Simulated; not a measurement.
# Ni2Te4Gd2Ru4Si2C2, r2SCAN: a self-consistent calculation at fixed positions

Program: an electronic-structure code (development build), plane waves with its own PAW datasets. The cell is a stack of two films. It was generated, and needn't be a real material.

## Input

Lengths are in Å, energies in eV and positions fractional. Keys for the starting density, mixing and convergence are left out.

```yaml
crystal:
  lattice:
    - [6.866468, 0.076211, -0.186627]
    - [-0.073069, -6.485767, 0.073955]
    - [-0.1979, -0.081794, 7.197656]
  atoms:
    - { symbol: Ni, position: [0.467006, 0.596299, 0.344104] }
    - { symbol: Ni, position: [0.958132, 0.090598, 0.132509] }
    - { symbol: Te, position: [0.277901, 0.956116, 0.351589] }
    - { symbol: Te, position: [0.634624, 0.205752, 0.358215] }
    - { symbol: Te, position: [0.778679, 0.716572, 0.129212] }
    - { symbol: Te, position: [0.135317, 0.443138, 0.114321] }
    - { symbol: Gd, position: [0.54305, 0.994704, 0.708643] }
    - { symbol: Gd, position: [0.059992, 0.166366, 0.660335] }
    - { symbol: Ru, position: [0.241338, 0.659015, 0.520759] }
    - { symbol: Ru, position: [0.720917, 0.494229, 0.860518] }
    - { symbol: Ru, position: [0.352575, 0.483795, 0.855662] }
    - { symbol: Ru, position: [0.827285, 0.683569, 0.512947] }
    - { symbol: Si, position: [0.537702, 0.503031, 0.578505] }
    - { symbol: Si, position: [0.02188, 0.687398, 0.802004] }
    - { symbol: C, position: [0.779997, 0.176324, 0.92683] }
    - { symbol: C, position: [0.270799, 0.189346, 0.931931] }
kpoints:
  mp_grid: { grid: [3, 3, 3], shift: [0.0, 0.5, 0.0] }
magnetization:
  spin_polarized: false
scf:
  occupations: { method: fermi_dirac }
  lower_state_search: standard
hamiltonian:
  pseudopotentials: { kind: paw }
  xc: r2scan
basis:
  ecutwfc: 500
```

## Result

- Free energy: -83683.1114 eV per cell, -5230.1945 eV per atom (its zero depends on the PAW datasets)
- Energy extrapolated to zero smearing: -83682.8341 eV per cell
- Valence electrons: 216
- k-points at the start of the run: 14
- Spin: not polarised

Electrons near each atom are the smooth valence density's integral over a sphere (radii in Å: Ni 1.38, Te 1.40, Gd 1.40, Ru 1.40, Si 1.40, C 1.06). The spheres may overlap, only waves up to 11 Å⁻¹ are summed, and the values aren't ionic charges.

| Atom | Electrons |
|---|---|
| Ni 1 | 18.49 |
| Ni 2 | 17.61 |
| Te 3 | 14.45 |
| Te 4 | 14.14 |
| Te 5 | 14.24 |
| Te 6 | 14.19 |
| Gd 7 | 15.84 |
| Gd 8 | 15.83 |
| Ru 9 | 15.77 |
| Ru 10 | 15.47 |
| Ru 11 | 15.45 |
| Ru 12 | 15.14 |
| Si 13 | 5.05 |
| Si 14 | 3.44 |
| C 15 | 3.50 |
| C 16 | 3.52 |

Long-wave Fourier components of the smooth valence density, as its integral over the cell times exp(-iG·r), in electrons:

| h k l | d, Å | Re | Im |
|---|---|---|---|
| 0 0 1 | 7.188 | -13.5 | -6.71 |
| 1 0 0 | 6.857 | -4.33 | 0.61 |
| 0 1 0 | 6.483 | -18.1 | 6.06 |
| 1 0 -1 | 5.102 | 20.0 | 17.5 |
| 0 1 1 | 4.868 | -1.01 | -27.1 |
| 1 0 1 | 4.833 | 20.3 | 6.47 |
| 0 1 -1 | 4.763 | -20.4 | -17.7 |
| 1 -1 0 | 4.762 | 18.4 | 17.0 |
| 1 1 0 | 4.662 | 11.6 | -9.19 |
| 1 -1 -1 | 4.072 | 17.5 | 17.5 |
| 1 1 -1 | 3.950 | -9.55 | 18.9 |
| 1 -1 1 | 3.875 | 22.0 | 6.19 |
| 1 1 1 | 3.874 | -10.4 | -13.0 |
| 0 0 2 | 3.594 | -6.75 | 2.43 |

This state isn't known to be the ground state.
